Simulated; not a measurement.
# CsNiF4C2, PBE with spin-orbit coupling: a self-consistent calculation at fixed positions

Program: an electronic-structure code (development build), plane waves with its own PAW datasets. The cell is a crystal's, with a point defect. It was generated, and needn't be a real material.

## Input

Lengths are in Å, energies in eV and positions fractional. Keys for the starting density, mixing and convergence are left out.

```yaml
crystal:
  lattice:
    - [1.873963, 3.305821, 0.001768]
    - [-1.89467, 3.317776, 0.007375]
    - [-0.016389, 0.015428, 11.095716]
  atoms:
    - { symbol: Cs, position: [0.984816, 0.03229, 0.50155] }
    - { symbol: Ni, position: [0.031236, 0.933006, 0.005031], spin: 2, spin_axis: [-0.00148, 0.00139, 1.0] }
    - { symbol: F, position: [0.661632, 0.61597, 0.383352] }
    - { symbol: F, position: [0.302202, 0.315809, 0.879604] }
    - { symbol: F, position: [0.679461, 0.651824, 0.121357] }
    - { symbol: F, position: [0.363353, 0.350935, 0.625657] }
    - { symbol: C, position: [0.690495, 0.647488, 0.243105] }
    - { symbol: C, position: [0.325307, 0.312923, 0.744716] }
kpoints:
  mp_grid: { grid: [6, 6, 2], shift: [0.5, 0.0, 0.5] }
magnetization:
  noncollinear: true
  spin_orbit: true
scf:
  occupations: { method: fermi_dirac }
hamiltonian:
  pseudopotentials: { kind: paw_fr }
  xc: pbe
basis:
  ecutwfc: 420
```

## Result

- Free energy: -15231.4976 eV per cell, -1903.9372 eV per atom (its zero depends on the PAW datasets)
- Energy extrapolated to zero smearing: -15231.3899 eV per cell
- Valence electrons: 63
- k-points at the start of the run: 72
- Spin: spinor wavefunctions
- Total spin moment of the cell: about (1.0, -0.6, 1.4) μB

Electrons near each atom are the smooth valence density's integral over a sphere (radii in Å: Cs 1.40, Ni 1.38, F 0.96, C 1.06). The spheres may overlap, only waves up to 11 Å⁻¹ are summed, and the values aren't ionic charges. The spin moments are the program's own, under a smooth weight round each atom that overlaps its neighbours', so an atom can show some of a neighbour's spin and they needn't add up to the total.

| Atom | Electrons | Spin moment (x, y, z), μB |
|---|---|---|
| Cs 1 | 6.88 | 0.01, 0.00, 0.01 |
| Ni 2 | 16.80 | -0.40, 0.81, 0.08 |
| F 3 | 6.80 | 0.07, -0.17, -0.04 |
| F 4 | 6.68 | 0.20, -0.09, 0.33 |
| F 5 | 6.80 | 0.08, -0.20, -0.05 |
| F 6 | 6.90 | 0.26, -0.12, 0.39 |
| C 7 | 4.03 | 0.27, -0.63, -0.15 |
| C 8 | 4.19 | 0.67, -0.33, 1.03 |

Long-wave Fourier components of the smooth valence density, as its integral over the cell times exp(-iG·r), in electrons:

| h k l | d, Å | Re | Im |
|---|---|---|---|
| 0 0 1 | 11.096 | 9.40 | -0.23 |
| 0 0 2 | 5.548 | 17.2 | -1.48 |
| 0 0 3 | 3.699 | 10.4 | -1.86 |
| 1 1 0 | 3.312 | 5.46 | 1.37 |
| 0 1 0 | 3.284 | 1.15 | 3.46 |
| 1 0 0 | 3.267 | 4.70 | -2.03 |
| 1 1 1 | 3.176 | -9.91 | 1.12 |
| 1 1 -1 | 3.171 | 23.6 | 4.70 |
| 0 1 1 | 3.153 | 27.0 | 7.62 |
| 0 1 -1 | 3.146 | -5.34 | 5.11 |
| 1 0 -1 | 3.135 | -5.03 | -2.86 |
| 1 0 1 | 3.133 | 29.0 | -4.50 |
| 1 1 2 | 2.847 | 20.0 | 0.43 |
| 1 1 -2 | 2.840 | 15.2 | 4.00 |

This state isn't known to be the ground state.
